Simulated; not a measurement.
# Mg3Sb2, a composed functional: a self-consistent calculation at fixed positions

Program: an electronic-structure code (development build), plane waves with its own PAW datasets. The cell is strained, with displaced atoms. It was generated, and needn't be a real material.

## Input

Lengths are in Å, energies in eV and positions fractional. Keys for the starting density, mixing and convergence are left out.

```yaml
crystal:
  lattice:
    - [2.225024, 3.866792, -0.00026]
    - [-2.239728, 3.875281, -0.000249]
    - [-1.7e-05, -0.000465, 7.048578]
  atoms:
    - { symbol: Mg, position: [0.990742, 0.988834, 0.011425] }
    - { symbol: Sb, position: [0.3273, 0.335455, 0.228254] }
    - { symbol: Sb, position: [0.687102, 0.659673, 0.762452] }
    - { symbol: Mg, position: [0.322569, 0.340375, 0.615682] }
    - { symbol: Mg, position: [0.677485, 0.660216, 0.376038] }
kpoints:
  mp_grid: { grid: [3, 3, 2], shift: [0, 0, 0] }
magnetization:
  spin_polarized: false
scf:
  occupations: { method: fermi_dirac }
hamiltonian:
  pseudopotentials: { kind: paw }
  xc:
    exchange: pbe
    correlation: pbe
    exx: { coeff: 0.473, omega: 0.158 }
basis:
  ecutwfc: 420
```

## Result

The hybrid ran on the mesh above. Its free energy and density were then corrected to a 5×5×3 mesh, by adding the change that a PBE run showed between the two meshes.

- Free energy: -18760.9627 eV per cell, -3752.1925 eV per atom (its zero depends on the PAW datasets)
- Valence electrons: 60
- k-points at the start of the run: 10
- Spin: not polarised

Electrons near each atom are the smooth valence density's integral over a sphere (radii in Å: Mg 1.40, Sb 1.40). The spheres may overlap, only waves up to 11 Å⁻¹ are summed, and the values aren't ionic charges.

| Atom | Electrons |
|---|---|
| Mg 1 | 8.69 |
| Sb 2 | 13.37 |
| Sb 3 | 13.35 |
| Mg 4 | 9.04 |
| Mg 5 | 9.03 |

Long-wave Fourier components of the smooth valence density, as its integral over the cell times exp(-iG·r), in electrons:

| h k l | d, Å | Re | Im |
|---|---|---|---|
| 0 0 1 | 7.049 | -1.37 | -0.88 |
| 0 1 0 | 3.874 | -12.0 | 0.39 |
| 1 1 0 | 3.871 | -12.3 | 1.38 |
| 1 0 0 | 3.861 | -8.31 | 0.88 |
| 0 0 2 | 3.524 | -11.4 | -2.21 |
| 0 1 -1 | 3.395 | 20.2 | 0.91 |
| 0 1 1 | 3.395 | 4.01 | -0.45 |
| 1 1 -1 | 3.393 | 4.03 | 2.13 |
| 1 1 1 | 3.393 | 19.7 | 0.34 |
| 1 0 -1 | 3.387 | 19.8 | -0.18 |
| 1 0 1 | 3.386 | 2.64 | 0.57 |
| 0 1 -2 | 2.607 | 27.8 | 0.39 |
| 0 1 2 | 2.607 | 0.13 | -0.68 |
| 1 1 -2 | 2.606 | 0.17 | 1.93 |

This state isn't known to be the ground state.
